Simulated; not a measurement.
# S3CoNa2Fe2, r2SCAN: a self-consistent calculation at fixed positions

Program: an electronic-structure code (development build), plane waves with its own PAW datasets. The cell is a crystal's, with a point defect. It was generated, and needn't be a real material.

## Input

Lengths are in Å, energies in eV and positions fractional. Keys for the starting density, mixing and convergence are left out.

```yaml
crystal:
  lattice:
    - [-0.031744, -0.088241, 5.410767]
    - [6.314929, -0.102404, -0.03674]
    - [3.084614, 5.302463, -2.81224]
  atoms:
    - { symbol: S, position: [0.839594, 0.112013, 0.191861] }
    - { symbol: Co, position: [0.632981, 0.898623, 0.763868] }
    - { symbol: S, position: [0.151786, 0.311323, 0.779107] }
    - { symbol: S, position: [0.39933, 0.659959, 0.247947] }
    - { symbol: Na, position: [0.314968, 0.728651, 0.562556] }
    - { symbol: Na, position: [0.695905, 0.291002, 0.395653] }
    - { symbol: Fe, position: [0.034864, 0.9628, 0.021219] }
    - { symbol: Fe, position: [0.534076, 0.975457, 0.048568] }
kpoints:
  mp_grid: { grid: [4, 3, 4], shift: [0.5, 0.5, 0.0] }
magnetization:
  spin_polarized: false
scf:
  occupations: { method: fermi_dirac }
  lower_state_search: "off"
hamiltonian:
  pseudopotentials: { kind: paw }
  xc: r2scan
basis:
  ecutwfc: 500
```

## Result

- Free energy: -19794.3414 eV per cell, -2474.2927 eV per atom (its zero depends on the PAW datasets)
- Energy extrapolated to zero smearing: -19794.1316 eV per cell
- Valence electrons: 85
- k-points at the start of the run: 24
- Spin: not polarised

Electrons near each atom are the smooth valence density's integral over a sphere (radii in Å: S 1.32, Co 1.39, Na 1.40, Fe 1.40). The spheres may overlap, only waves up to 11 Å⁻¹ are summed, and the values aren't ionic charges.

| Atom | Electrons |
|---|---|
| S 1 | 5.64 |
| Co 2 | 16.33 |
| S 3 | 5.26 |
| S 4 | 5.49 |
| Na 5 | 8.42 |
| Na 6 | 8.48 |
| Fe 7 | 15.84 |
| Fe 8 | 16.26 |

Long-wave Fourier components of the smooth valence density, as its integral over the cell times exp(-iG·r), in electrons:

| h k l | d, Å | Re | Im |
|---|---|---|---|
| 0 1 0 | 5.506 | 36.4 | 11.3 |
| 0 1 1 | 5.347 | 21.5 | 7.73 |
| 0 0 1 | 5.305 | 18.0 | 2.89 |
| 1 0 -1 | 4.885 | 4.74 | 5.68 |
| 1 0 0 | 4.755 | -14.2 | 8.77 |
| 1 -1 -1 | 4.133 | 24.1 | -2.93 |
| 1 1 0 | 4.082 | 3.94 | 1.39 |
| 1 1 -1 | 3.310 | -10.9 | 23.6 |
| 1 -1 -2 | 3.266 | -10.1 | -23.2 |
| 1 -1 0 | 3.254 | -12.2 | 20.3 |
| 1 1 1 | 3.165 | -12.6 | -17.7 |
| 0 2 1 | 3.156 | 17.0 | 7.04 |
| 0 1 -1 | 3.130 | 35.7 | -1.44 |
| 0 1 2 | 3.043 | 20.6 | -9.41 |

This state isn't known to be the ground state.
